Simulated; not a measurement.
# Si4Sm2Ag4, r2SCAN +U: a self-consistent calculation at fixed positions

Program: an electronic-structure code (development build), plane waves with its own PAW datasets. The cell matches entry 1509716 of the Crystallography Open Database, at 1.006 times its volume per atom.

## Input

Lengths are in Å, energies in eV and positions fractional. Keys for the starting density, mixing and convergence are left out.

```yaml
crystal:
  lattice:
    - [0.0, 4.177369, 0.0]
    - [8.354738, 0.0, 0.0]
    - [2.088684, 2.088684, -5.355729]
  atoms:
    - { symbol: Si, position: [0.378, 0.189, 0.244] }
    - { symbol: Si, position: [0.378, 0.689, 0.244] }
    - { symbol: Si, position: [0.622, 0.311, 0.756] }
    - { symbol: Si, position: [0.622, 0.811, 0.756] }
    - { symbol: Sm, position: [0.0, 0.0, 0.0], spin: 5.0 }
    - { symbol: Sm, position: [0.0, 0.5, 0.0], spin: 5.0 }
    - { symbol: Ag, position: [0.75, 0.125, 0.5] }
    - { symbol: Ag, position: [0.75, 0.625, 0.5] }
    - { symbol: Ag, position: [0.25, 0.375, 0.5] }
    - { symbol: Ag, position: [0.25, 0.875, 0.5] }
kpoints:
  mp_grid: { grid: [5, 3, 4], shift: [0.5, 0.5, 0.5] }
magnetization:
  spin_polarized: true
scf:
  occupations: { method: cold, width: 0.0651 }
hamiltonian:
  pseudopotentials: { kind: paw }
  xc: r2scan
  hubbard:
    sites: [{ species: Sm, l: f, u_eff: 2.66 }]
    projectors: all-electron-ortho-atomic
basis:
  ecutwfc: 500
```

## Result

- Free energy: -49490.7566 eV per cell, -4949.0757 eV per atom (its zero depends on the PAW datasets)
- Energy extrapolated to zero smearing: -49490.7591 eV per cell
- Valence electrons: 124
- k-points at the start of the run: 30
- Spin: collinear
- Total spin moment of the cell: about 11.8 μB

Electrons near each atom are the smooth valence density's integral over a sphere (radii in Å: Si 1.40, Sm 1.40, Ag 1.40). The spheres may overlap, only waves up to 11 Å⁻¹ are summed, and the values aren't ionic charges. The spin moments are the program's own, from other spheres that don't overlap.

| Atom | Electrons | Spin moment, μB |
|---|---|---|
| Si 1 | 3.50 | -0.02 |
| Si 2 | 3.50 | -0.02 |
| Si 3 | 3.50 | -0.02 |
| Si 4 | 3.50 | -0.02 |
| Sm 5 | 13.79 | 5.76 |
| Sm 6 | 13.79 | 5.76 |
| Ag 7 | 18.41 | -0.01 |
| Ag 8 | 18.41 | -0.01 |
| Ag 9 | 18.41 | -0.01 |
| Ag 10 | 18.41 | -0.01 |

Long-wave Fourier components of the smooth valence density, as its integral over the cell times exp(-iG·r), in electrons:

| h k l | d, Å | Re | Im |
|---|---|---|---|
| 0 0 1 | 5.356 | -40.0 | 0.00 |
| 0 2 0 | 3.892 | 16.1 | 0.00 |
| 1 0 0 | 3.892 | 16.1 | 0.00 |
| 1 0 1 | 3.892 | 16.1 | 0.00 |
| 0 2 1 | 3.892 | 16.1 | 0.00 |
| 1 2 1 | 2.954 | -28.7 | 0.00 |
| 1 -2 0 | 2.954 | -28.7 | 0.00 |
| 0 2 -1 | 2.714 | 17.9 | 0.00 |
| 1 0 2 | 2.714 | 17.9 | 0.00 |
| 1 0 -1 | 2.714 | 17.9 | 0.00 |
| 0 2 2 | 2.714 | 17.9 | 0.00 |
| 0 0 2 | 2.678 | 58.6 | 0.00 |
| 1 2 0 | 2.587 | 59.8 | 0.00 |
| 1 -2 1 | 2.587 | 59.8 | 0.00 |

A later search on this cell and these settings reached a state 8.8 meV per atom lower, so the state above isn't the ground state. An open f shell has many self-consistent states, and a run often ends in a higher one.
